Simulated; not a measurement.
# La2Ge4Si2Li, r2SCANh: a self-consistent calculation at fixed positions

Program: an electronic-structure code (development build), plane waves with its own PAW datasets. The cell is strained, with displaced atoms. It was generated, and needn't be a real material.

## Input

Lengths are in Å, energies in eV and positions fractional. Keys for the starting density, mixing and convergence are left out.

```yaml
crystal:
  lattice:
    - [4.166035, -0.028543, -0.003579]
    - [2.155532, -10.540246, 0.094584]
    - [0.003773, 0.039985, -4.385344]
  atoms:
    - { symbol: La, position: [0.193166, 0.664896, 0.966523] }
    - { symbol: La, position: [0.886544, 0.315787, 0.01925] }
    - { symbol: Ge, position: [0.04583, 0.88841, 0.557708] }
    - { symbol: Ge, position: [0.973492, 0.10045, 0.507731] }
    - { symbol: Ge, position: [0.423661, 0.111887, 0.97169] }
    - { symbol: Ge, position: [0.535208, 0.904272, 0.999756] }
    - { symbol: Si, position: [0.277087, 0.428755, 0.557136] }
    - { symbol: Si, position: [0.730483, 0.573528, 0.496696] }
    - { symbol: Li, position: [0.984241, 0.011268, 0.991994] }
kpoints:
  mp_grid: { grid: [3, 1, 3], shift: [0, 0, 0] }
magnetization:
  spin_polarized: false
scf:
  occupations: { method: fermi_dirac, width: 0.0722 }
hamiltonian:
  pseudopotentials: { kind: paw }
  xc: r2scanh
basis:
  ecutwfc: 500
```

## Result

The hybrid ran on the mesh above. Its free energy and density were then corrected to a 5×2×4 mesh, by adding the change that an r2SCAN run showed between the two meshes.

- Free energy: -31224.1759 eV per cell, -3469.3529 eV per atom (its zero depends on the PAW datasets)
- Valence electrons: 89
- k-points at the start of the run: 5
- Spin: not polarised

Electrons near each atom are the smooth valence density's integral over a sphere (radii in Å: La 1.40, Ge 1.40, Si 1.40, Li 1.40). The spheres may overlap, only waves up to 11 Å⁻¹ are summed, and the values aren't ionic charges.

| Atom | Electrons |
|---|---|
| La 1 | 8.18 |
| La 2 | 8.22 |
| Ge 3 | 13.05 |
| Ge 4 | 13.09 |
| Ge 5 | 13.26 |
| Ge 6 | 13.15 |
| Si 7 | 3.24 |
| Si 8 | 3.20 |
| Li 9 | 3.83 |

Long-wave Fourier components of the smooth valence density, as its integral over the cell times exp(-iG·r), in electrons:

| h k l | d, Å | Re | Im |
|---|---|---|---|
| 0 1 0 | 10.524 | 29.8 | -1.06 |
| 0 2 0 | 5.262 | 8.98 | -1.74 |
| 0 0 1 | 4.385 | 11.5 | 8.16 |
| 1 1 0 | 4.097 | 5.49 | -3.19 |
| 1 0 0 | 4.076 | 9.20 | -5.54 |
| 0 1 -1 | 4.074 | 3.43 | -5.77 |
| 0 1 1 | 4.021 | -1.43 | 2.50 |
| 1 2 0 | 3.604 | -8.50 | 0.91 |
| 1 -1 0 | 3.561 | -3.59 | 0.18 |
| 0 3 0 | 3.508 | -5.51 | 1.67 |
| 0 2 -1 | 3.399 | -4.10 | -2.34 |
| 0 2 1 | 3.339 | -4.73 | 0.50 |
| 1 1 -1 | 2.996 | -26.1 | -3.74 |
| 1 0 1 | 2.993 | -26.4 | -0.04 |

This state isn't known to be the ground state.
